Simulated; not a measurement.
# Ba2Pd2Bi2, r2SCAN: a self-consistent calculation at fixed positions

Program: an electronic-structure code (development build), plane waves with its own PAW datasets. The cell is a known structure type with other elements put in, then strained and with its atoms displaced. It was generated, and needn't be a real material.

## Input

Lengths are in Å, energies in eV and positions fractional. Keys for the starting density, mixing and convergence are left out.

```yaml
crystal:
  lattice:
    - [4.967608, 0.014361, -0.00225]
    - [-2.471367, 4.318986, -0.012871]
    - [-0.004154, -0.029838, 9.199133]
  atoms:
    - { symbol: Ba, position: [0.994591, 0.982846, 0.993886] }
    - { symbol: Ba, position: [0.00715, 0.007842, 0.500585] }
    - { symbol: Pd, position: [0.327648, 0.6686, 0.255887] }
    - { symbol: Pd, position: [0.648437, 0.32664, 0.752846] }
    - { symbol: Bi, position: [0.340784, 0.687018, 0.750626] }
    - { symbol: Bi, position: [0.647175, 0.32482, 0.241678] }
kpoints:
  mp_grid: { grid: [4, 4, 2], shift: [0.5, 0.5, 0.0] }
magnetization:
  spin_polarized: false
scf:
  occupations: { method: fermi_dirac, width: 0.1424 }
  lower_state_search: "off"
hamiltonian:
  pseudopotentials: { kind: paw }
  xc: r2scan
basis:
  ecutwfc: 500
```

## Result

- Free energy: -50727.3608 eV per cell, -8454.5601 eV per atom (its zero depends on the PAW datasets)
- Energy extrapolated to zero smearing: -50727.1929 eV per cell
- Valence electrons: 86
- k-points at the start of the run: 16
- Spin: not polarised

Electrons near each atom are the smooth valence density's integral over a sphere (radii in Å: Ba 1.40, Pd 1.40, Bi 1.40). The spheres may overlap, only waves up to 11 Å⁻¹ are summed, and the values aren't ionic charges.

| Atom | Electrons |
|---|---|
| Ba 1 | 7.34 |
| Ba 2 | 7.33 |
| Pd 3 | 17.17 |
| Pd 4 | 17.18 |
| Bi 5 | 12.94 |
| Bi 6 | 12.92 |

Long-wave Fourier components of the smooth valence density, as its integral over the cell times exp(-iG·r), in electrons:

| h k l | d, Å | Re | Im |
|---|---|---|---|
| 0 0 1 | 9.199 | 0.45 | 0.39 |
| 0 0 2 | 4.599 | -40.1 | 0.97 |
| 0 1 0 | 4.326 | -11.7 | 0.46 |
| 1 0 0 | 4.319 | -16.6 | -1.71 |
| 1 -1 0 | 4.297 | -13.9 | -2.06 |
| 0 1 -1 | 3.925 | -6.22 | -1.56 |
| 1 0 -1 | 3.915 | 6.61 | 2.38 |
| 0 1 1 | 3.905 | 5.95 | 0.92 |
| 1 0 1 | 3.903 | -7.10 | 0.49 |
| 1 -1 1 | 3.897 | 6.73 | -1.14 |
| 1 -1 -1 | 3.890 | -6.93 | -1.84 |
| 0 1 -2 | 3.161 | 27.2 | 0.12 |
| 1 0 -2 | 3.155 | 28.6 | 1.25 |
| 1 -1 2 | 3.144 | 26.3 | 0.99 |

This state isn't known to be the ground state.
